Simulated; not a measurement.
# Ca3GaO, PBE: a self-consistent calculation at fixed positions

Program: an electronic-structure code (development build), plane waves with its own PAW datasets. The cell is a known structure type with other elements put in, then strained and with its atoms displaced. It was generated, and needn't be a real material.

## Input

Lengths are in Å, energies in eV and positions fractional. Keys for the starting density, mixing and convergence are left out.

```yaml
crystal:
  lattice:
    - [4.894496, -0.122623, 0.059572]
    - [-0.122623, 4.772618, -0.087935]
    - [0.059572, -0.087935, 4.354601]
  atoms:
    - { symbol: Ca, position: [0.539617, 0.002818, 0.972677] }
    - { symbol: Ca, position: [0.986392, 0.498607, 0.001935] }
    - { symbol: Ca, position: [0.996809, 0.005442, 0.488459] }
    - { symbol: Ga, position: [0.487324, 0.499893, 0.496289] }
    - { symbol: O, position: [0.999599, 0.030494, 0.000926] }
kpoints:
  mp_grid: { grid: [4, 4, 4], shift: [0.5, 0.0, 0.0] }
magnetization:
  spin_polarized: false
scf:
  occupations: { method: fermi_dirac }
  lower_state_search: "off"
hamiltonian:
  pseudopotentials: { kind: paw }
  xc: pbe
basis:
  ecutwfc: 420
```

## Result

- Free energy: -9804.8967 eV per cell, -1960.9793 eV per atom (its zero depends on the PAW datasets)
- Energy extrapolated to zero smearing: -9804.8590 eV per cell
- Valence electrons: 49
- k-points at the start of the run: 32
- Spin: not polarised

Electrons near each atom are the smooth valence density's integral over a sphere (radii in Å: Ca 1.40, Ga 1.40, O 0.95). The spheres may overlap, only waves up to 11 Å⁻¹ are summed, and the values aren't ionic charges.

| Atom | Electrons |
|---|---|
| Ca 1 | 8.59 |
| Ca 2 | 8.60 |
| Ca 3 | 8.75 |
| Ga 4 | 11.95 |
| O 5 | 5.73 |

Long-wave Fourier components of the smooth valence density, as its integral over the cell times exp(-iG·r), in electrons:

| h k l | d, Å | Re | Im |
|---|---|---|---|
| 1 0 0 | 4.889 | 2.12 | 1.83 |
| 0 1 0 | 4.765 | 1.69 | -1.52 |
| 0 0 1 | 4.351 | 1.55 | 0.33 |
| 1 -1 0 | 3.501 | 8.58 | 3.08 |
| 1 1 0 | 3.330 | 8.49 | 0.80 |
| 1 0 1 | 3.290 | 8.27 | 1.32 |
| 0 1 -1 | 3.275 | 8.14 | -1.72 |
| 1 0 -1 | 3.212 | 8.68 | 3.88 |
| 0 1 1 | 3.155 | 7.99 | -0.04 |
| 1 -1 1 | 2.790 | -20.1 | -0.73 |
| 1 -1 -1 | 2.669 | -19.0 | 2.02 |
| 1 1 -1 | 2.657 | -18.8 | 0.80 |
| 1 1 1 | 2.632 | -19.1 | -1.89 |
| 2 0 0 | 2.444 | 25.1 | 0.05 |

This state isn't known to be the ground state.
